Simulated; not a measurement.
# Cd3Gd, r2SCAN: a self-consistent calculation at fixed positions

Program: an electronic-structure code (development build), plane waves with its own PAW datasets. The cell is a known structure type with other elements put in, then strained and with its atoms displaced. It was generated, and needn't be a real material.

## Input

Lengths are in Å, energies in eV and positions fractional. Keys for the starting density, mixing and convergence are left out.

```yaml
crystal:
  lattice:
    - [4.64453, -0.092222, -0.054668]
    - [-0.092222, 4.690317, 0.064322]
    - [-0.05333, 0.062747, 4.592052]
  atoms:
    - { symbol: Cd, position: [0.003164, 0.447382, 0.501324] }
    - { symbol: Cd, position: [0.494795, 0.99517, 0.50602] }
    - { symbol: Cd, position: [0.492305, 0.478919, 0.017202] }
    - { symbol: Gd, position: [0.966576, 0.97793, 0.97467] }
kpoints:
  mp_grid: { grid: [4, 4, 4], shift: [0.0, 0.0, 0.5] }
magnetization:
  spin_polarized: false
scf:
  occupations: { method: fermi_dirac, width: 0.0423 }
  lower_state_search: standard
hamiltonian:
  pseudopotentials: { kind: paw }
  xc: r2scan
basis:
  ecutwfc: 500
```

## Result

- Free energy: -34143.6265 eV per cell, -8535.9066 eV per atom (its zero depends on the PAW datasets)
- Energy extrapolated to zero smearing: -34143.6132 eV per cell
- Valence electrons: 78
- k-points at the start of the run: 32
- Spin: not polarised

Electrons near each atom are the smooth valence density's integral over a sphere (radii in Å: Cd 1.40, Gd 1.40). The spheres may overlap, only waves up to 11 Å⁻¹ are summed, and the values aren't ionic charges.

| Atom | Electrons |
|---|---|
| Cd 1 | 18.75 |
| Cd 2 | 18.76 |
| Cd 3 | 18.74 |
| Gd 4 | 15.84 |

Long-wave Fourier components of the smooth valence density, as its integral over the cell times exp(-iG·r), in electrons:

| h k l | d, Å | Re | Im |
|---|---|---|---|
| 0 1 0 | 4.686 | -1.88 | -5.22 |
| 1 0 0 | 4.641 | -3.09 | 1.23 |
| 0 0 1 | 4.590 | -3.04 | 1.19 |
| 1 -1 0 | 3.364 | -2.21 | 4.57 |
| 0 1 1 | 3.324 | -4.23 | 7.66 |
| 1 0 -1 | 3.301 | -2.86 | -0.48 |
| 0 1 -1 | 3.236 | -3.34 | 0.14 |
| 1 1 0 | 3.235 | -3.19 | 1.11 |
| 1 0 1 | 3.227 | -3.69 | 5.19 |
| 1 -1 -1 | 2.760 | 47.0 | -4.29 |
| 1 -1 1 | 2.668 | 45.1 | -4.98 |
| 1 1 1 | 2.648 | 44.3 | 9.41 |
| 1 1 -1 | 2.641 | 44.7 | 10.3 |
| 0 2 0 | 2.343 | 38.3 | 12.6 |

This state isn't known to be the ground state.
